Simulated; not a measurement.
# Ga9K3, r2SCAN: a self-consistent calculation at fixed positions

Program: an electronic-structure code (development build), plane waves with its own PAW datasets. The cell is a slab in vacuum. It was generated, and needn't be a real material.

## Input

Lengths are in Å, energies in eV and positions fractional. Keys for the starting density, mixing and convergence are left out.

```yaml
crystal:
  lattice:
    - [6.282622, 0.0, 0.0]
    - [-0.381204, 6.137458, 0.0]
    - [0.0, 0.0, 17.275075]
  atoms:
    - { symbol: Ga, position: [0.416915, 0.757965, 0.038351] }
    - { symbol: Ga, position: [0.625755, 0.973084, 0.290935] }
    - { symbol: Ga, position: [0.436242, 0.13481, 0.046414] }
    - { symbol: Ga, position: [0.249897, 0.977787, 0.293552] }
    - { symbol: Ga, position: [0.472061, 0.684537, 0.18124] }
    - { symbol: Ga, position: [0.802441, 0.952734, 0.138626] }
    - { symbol: Ga, position: [0.465587, 0.248008, 0.186247] }
    - { symbol: Ga, position: [0.135686, 0.942459, 0.147515] }
    - { symbol: K, position: [0.957906, 0.431139, 0.062663] }
    - { symbol: K, position: [0.976452, 0.440445, 0.247576] }
    - { symbol: K, position: [0.475218, 0.49588, 0.376265] }
    - { symbol: Ga, position: [0.924425, 0.961514, 0.38848] }
kpoints:
  mp_grid: { grid: [3, 3, 1], shift: [0.0, 0.0, 0.0] }
magnetization:
  spin_polarized: false
scf:
  occupations: { method: methfessel_paxton, width: 0.0255 }
  lower_state_search: "off"
hamiltonian:
  pseudopotentials: { kind: paw }
  xc: r2scan
basis:
  ecutwfc: 500
```

## Result

- Free energy: -38737.5980 eV per cell, -3228.1332 eV per atom (its zero depends on the PAW datasets)
- Energy extrapolated to zero smearing: -38737.5979 eV per cell
- Valence electrons: 144
- k-points at the start of the run: 5
- Spin: not polarised

Electrons near each atom are the smooth valence density's integral over a sphere (radii in Å: Ga 1.40, K 1.40). The spheres may overlap, only waves up to 11 Å⁻¹ are summed, and the values aren't ionic charges.

| Atom | Electrons |
|---|---|
| Ga 1 | 11.94 |
| Ga 2 | 12.12 |
| Ga 3 | 11.95 |
| Ga 4 | 12.09 |
| Ga 5 | 12.01 |
| Ga 6 | 12.18 |
| Ga 7 | 11.98 |
| Ga 8 | 12.30 |
| K 9 | 7.82 |
| K 10 | 7.84 |
| K 11 | 7.81 |
| Ga 12 | 11.81 |

Long-wave Fourier components of the smooth valence density, as its integral over the cell times exp(-iG·r), in electrons:

| h k l | d, Å | Re | Im |
|---|---|---|---|
| 0 0 1 | 17.275 | 36.6 | -102 |
| 0 0 2 | 8.637 | -22.4 | -27.9 |
| 1 0 0 | 6.271 | -23.2 | -8.92 |
| 0 1 0 | 6.138 | 39.9 | 10.1 |
| 1 0 1 | 5.894 | -20.6 | 3.22 |
| 1 0 -1 | 5.894 | -12.3 | -24.2 |
| 0 1 1 | 5.783 | 10.2 | -28.8 |
| 0 1 -1 | 5.783 | -2.53 | 32.1 |
| 0 0 3 | 5.758 | 3.28 | -17.6 |
| 1 0 2 | 5.074 | -5.35 | 8.41 |
| 1 0 -2 | 5.074 | 7.81 | -11.1 |
| 0 1 2 | 5.003 | -9.55 | -1.26 |
| 0 1 -2 | 5.003 | -11.4 | 2.21 |
| 1 -1 0 | 4.529 | 2.15 | 1.44 |

This state isn't known to be the ground state.
